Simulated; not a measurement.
# Si4Sb8, PBEsol: a self-consistent calculation at fixed positions

Program: an electronic-structure code (development build), plane waves with its own PAW datasets. The cell is a known structure type with other elements put in, at an estimated volume. It was generated, and needn't be a real material.

## Input

Lengths are in Å, energies in eV and positions fractional. Keys for the starting density, mixing and convergence are left out.

```yaml
crystal:
  lattice:
    - [6.538468, 0.0, 0.0]
    - [0.0, 6.538468, 0.0]
    - [0.0, 0.0, 6.538468]
  atoms:
    - { symbol: Si, position: [0.0, 0.0, 0.0] }
    - { symbol: Si, position: [0.5, 0.0, 0.5] }
    - { symbol: Si, position: [0.5, 0.5, 0.0] }
    - { symbol: Si, position: [0.0, 0.5, 0.5] }
    - { symbol: Sb, position: [0.3842, 0.3842, 0.3842] }
    - { symbol: Sb, position: [0.1158, 0.6158, 0.8842] }
    - { symbol: Sb, position: [0.8842, 0.1158, 0.6158] }
    - { symbol: Sb, position: [0.6158, 0.8842, 0.1158] }
    - { symbol: Sb, position: [0.6158, 0.6158, 0.6158] }
    - { symbol: Sb, position: [0.8842, 0.3842, 0.1158] }
    - { symbol: Sb, position: [0.1158, 0.8842, 0.3842] }
    - { symbol: Sb, position: [0.3842, 0.1158, 0.8842] }
kpoints:
  mp_grid: { grid: [3, 3, 3], shift: [0.5, 0.5, 0.5] }
magnetization:
  spin_polarized: false
scf:
  occupations: { method: gaussian, width: 0.1496 }
  lower_state_search: "off"
hamiltonian:
  pseudopotentials: { kind: paw }
  xc: pbesol
basis:
  ecutwfc: 420
```

## Result

- Free energy: -53747.5510 eV per cell, -4478.9626 eV per atom (its zero depends on the PAW datasets)
- Energy extrapolated to zero smearing: -53747.5118 eV per cell
- Valence electrons: 136
- k-points at the start of the run: 4
- Spin: not polarised

Electrons near each atom are the smooth valence density's integral over a sphere (radii in Å: Si 1.40, Sb 1.40). The spheres may overlap, only waves up to 11 Å⁻¹ are summed, and the values aren't ionic charges.

| Atom | Electrons |
|---|---|
| Si 1 | 3.26 |
| Si 2 | 3.26 |
| Si 3 | 3.26 |
| Si 4 | 3.26 |
| Sb 5 | 13.24 |
| Sb 6 | 13.24 |
| Sb 7 | 13.24 |
| Sb 8 | 13.24 |
| Sb 9 | 13.24 |
| Sb 10 | 13.24 |
| Sb 11 | 13.24 |
| Sb 12 | 13.24 |

Long-wave Fourier components of the smooth valence density, as its integral over the cell times exp(-iG·r), in electrons:

| h k l | d, Å | Re | Im |
|---|---|---|---|
| 1 1 1 | 3.775 | -27.8 | 0.00 |
| 1 1 -1 | 3.775 | -27.8 | 0.00 |
| 1 -1 1 | 3.775 | -27.8 | 0.00 |
| 1 -1 -1 | 3.775 | -27.8 | 0.00 |
| 0 0 2 | 3.269 | 14.0 | 0.00 |
| 0 2 0 | 3.269 | 14.0 | 0.00 |
| 2 0 0 | 3.269 | 14.0 | 0.00 |
| 0 2 1 | 2.924 | 45.9 | 0.00 |
| 0 2 -1 | 2.924 | -45.9 | 0.00 |
| 1 0 2 | 2.924 | 45.9 | 0.00 |
| 1 0 -2 | 2.924 | -45.9 | 0.00 |
| 2 1 0 | 2.924 | 45.9 | 0.00 |
| 2 -1 0 | 2.924 | -45.9 | 0.00 |
| 1 1 2 | 2.669 | -31.6 | 0.00 |

This state isn't known to be the ground state.
